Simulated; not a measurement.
# BiSe2, HSE06: a self-consistent calculation at fixed positions

Program: an electronic-structure code (development build), plane waves with its own PAW datasets. The cell is a crystal's, with a point defect. It was generated, and needn't be a real material.

## Input

Lengths are in Å, energies in eV and positions fractional. Keys for the starting density, mixing and convergence are left out.

```yaml
crystal:
  lattice:
    - [3.119877, 2.803606, -0.021534]
    - [3.08436, -2.766282, 0.048773]
    - [0.957475, 0.14322, -11.114763]
  atoms:
    - { symbol: Bi, position: [0.785538, 0.777899, 0.343784] }
    - { symbol: Se, position: [0.751154, 0.726281, 0.604568] }
    - { symbol: Se, position: [0.263632, 0.300438, 0.413317] }
kpoints:
  mp_grid: { grid: [4, 4, 1], shift: [0, 0, 0] }
magnetization:
  spin_polarized: false
scf:
  occupations: { method: fermi_dirac }
hamiltonian:
  pseudopotentials: { kind: paw }
  xc: hse06
basis:
  ecutwfc: 420
```

## Result

The hybrid ran on the mesh above. Its free energy and density were then corrected to a 4×5×2 mesh, by adding the change that a PBE run showed between the two meshes.

- Free energy: -23339.7314 eV per cell, -7779.9105 eV per atom (its zero depends on the PAW datasets)
- Valence electrons: 47
- k-points at the start of the run: 10
- Spin: not polarised

Electrons near each atom are the smooth valence density's integral over a sphere (radii in Å: Bi 1.40, Se 1.40). The spheres may overlap, only waves up to 11 Å⁻¹ are summed, and the values aren't ionic charges.

| Atom | Electrons |
|---|---|
| Bi 1 | 12.59 |
| Se 2 | 14.60 |
| Se 3 | 14.83 |

Long-wave Fourier components of the smooth valence density, as its integral over the cell times exp(-iG·r), in electrons:

| h k l | d, Å | Re | Im |
|---|---|---|---|
| 0 0 1 | 11.116 | -33.4 | -10.2 |
| 0 0 2 | 5.558 | 5.54 | 9.93 |
| 1 0 0 | 4.159 | 1.26 | 9.91 |
| 0 1 0 | 4.117 | -4.11 | 10.4 |
| 1 0 1 | 3.993 | -6.49 | -5.81 |
| 0 1 1 | 3.906 | -1.79 | -5.49 |
| 0 1 -1 | 3.817 | 9.44 | -4.40 |
| 1 0 -1 | 3.805 | 5.72 | -3.30 |
| 0 0 3 | 3.705 | 14.9 | -2.66 |
| 1 0 2 | 3.454 | 12.5 | -4.84 |
| 0 1 2 | 3.366 | 10.2 | -5.55 |
| 0 1 -2 | 3.253 | -15.4 | -5.08 |
| 1 0 -2 | 3.219 | -14.5 | -6.17 |
| 1 1 0 | 3.092 | -28.4 | 5.97 |

This state isn't known to be the ground state.
